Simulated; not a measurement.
# ScAu, a composed functional: a self-consistent calculation at fixed positions

Program: an electronic-structure code (development build), plane waves with its own PAW datasets. The cell matches entry 1510291 of the Crystallography Open Database, at 1.022 times its volume per atom.

## Input

Lengths are in Å, energies in eV and positions fractional. Keys for the starting density, mixing and convergence are left out.

```yaml
crystal:
  lattice:
    - [3.39492803, 0.0, 0.0]
    - [0.0, 3.39492803, 0.0]
    - [0.0, 0.0, 3.39492803]
  atoms:
    - { symbol: Sc, position: [0.5, 0.5, 0.5] }
    - { symbol: Au, position: [0.0, 0.0, 0.0] }
kpoints:
  mp_grid: { grid: [5, 5, 5], shift: [0.0, 0.0, 0.0] }
magnetization:
  spin_polarized: false
scf:
  occupations: { method: gaussian, width: 0.0421 }
  lower_state_search: "off"
hamiltonian:
  pseudopotentials: { kind: paw }
  xc: { exchange: r2scan, correlation: pbe }
basis:
  ecutwfc: 500
```

## Result

- Free energy: -15303.7514 eV per cell, -7651.8757 eV per atom (its zero depends on the PAW datasets)
- Energy extrapolated to zero smearing: -15303.7503 eV per cell
- Valence electrons: 30
- k-points at the start of the run: 10
- Spin: not polarised

Electrons near each atom are the smooth valence density's integral over a sphere (radii in Å: Sc 1.40, Au 1.40). The spheres may overlap, only waves up to 11 Å⁻¹ are summed, and the values aren't ionic charges.

| Atom | Electrons |
|---|---|
| Sc 1 | 9.44 |
| Au 2 | 17.98 |

Long-wave Fourier components of the smooth valence density, as its integral over the cell times exp(-iG·r), in electrons:

| h k l | d, Å | Re | Im |
|---|---|---|---|
| 0 0 1 | 3.395 | 6.09 | 0.00 |
| 0 1 0 | 3.395 | 6.09 | 0.00 |
| 1 0 0 | 3.395 | 6.09 | 0.00 |
| 0 1 1 | 2.401 | 14.2 | 0.00 |
| 0 1 -1 | 2.401 | 14.2 | 0.00 |
| 1 0 1 | 2.401 | 14.2 | 0.00 |
| 1 0 -1 | 2.401 | 14.2 | 0.00 |
| 1 1 0 | 2.401 | 14.2 | 0.00 |
| 1 -1 0 | 2.401 | 14.2 | 0.00 |
| 1 1 1 | 1.960 | 2.72 | 0.00 |
| 1 1 -1 | 1.960 | 2.72 | 0.00 |
| 1 -1 1 | 1.960 | 2.72 | 0.00 |
| 1 -1 -1 | 1.960 | 2.72 | 0.00 |
| 0 0 2 | 1.698 | 8.19 | 0.00 |

This state isn't known to be the ground state.
